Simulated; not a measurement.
# HI, r2SCAN: a self-consistent calculation at fixed positions

Program: an electronic-structure code (development build), plane waves with its own PAW datasets. The cell is a known structure type with other elements put in, at an estimated volume. It was generated, and needn't be a real material.

## Input

Lengths are in Å, energies in eV and positions fractional. Keys for the starting density, mixing and convergence are left out.

```yaml
crystal:
  lattice:
    - [0.0, 3.175664, 3.175664]
    - [3.175664, 0.0, 3.175664]
    - [3.175664, 3.175664, 0.0]
  atoms:
    - { symbol: H, position: [0.0, 0.0, 0.0] }
    - { symbol: I, position: [0.5, 0.5, 0.5] }
kpoints:
  mp_grid: { grid: [5, 5, 5], shift: [0.0, 0.0, 0.0] }
magnetization:
  spin_polarized: false
scf:
  occupations: { method: fermi_dirac, width: 0.0118 }
  lower_state_search: "off"
hamiltonian:
  pseudopotentials: { kind: paw }
  xc: r2scan
basis:
  ecutwfc: 500
```

## Result

- Free energy: -7541.0368 eV per cell, -3770.5184 eV per atom (its zero depends on the PAW datasets)
- Energy extrapolated to zero smearing: -7541.0359 eV per cell
- Valence electrons: 18
- k-points at the start of the run: 10
- Spin: not polarised

Electrons near each atom are the smooth valence density's integral over a sphere (radii in Å: H 0.66, I 1.40). The spheres may overlap, only waves up to 11 Å⁻¹ are summed, and the values aren't ionic charges.

| Atom | Electrons |
|---|---|
| H 1 | 0.35 |
| I 2 | 14.86 |

Long-wave Fourier components of the smooth valence density, as the integral over the cell of the density times exp(-iG·r), in electrons:

| h k l | d, Å | Re | Im |
|---|---|---|---|
| 0 0 1 | 3.667 | -11.1 | 0.00 |
| 0 1 0 | 3.667 | -11.1 | 0.00 |
| 1 0 0 | 3.667 | -11.1 | 0.00 |
| 1 1 1 | 3.667 | -11.1 | 0.00 |
| 0 1 1 | 3.176 | 11.0 | 0.00 |
| 1 0 1 | 3.176 | 11.0 | 0.00 |
| 1 1 0 | 3.176 | 11.0 | 0.00 |
| 0 1 -1 | 2.245 | 7.78 | 0.00 |
| 1 0 -1 | 2.245 | 7.78 | 0.00 |
| 1 1 2 | 2.245 | 7.78 | 0.00 |
| 1 -1 0 | 2.245 | 7.78 | 0.00 |
| 1 2 1 | 2.245 | 7.78 | 0.00 |
| 2 1 1 | 2.245 | 7.78 | 0.00 |
| 0 1 2 | 1.915 | -5.89 | 0.00 |

This state isn't known to be the ground state.
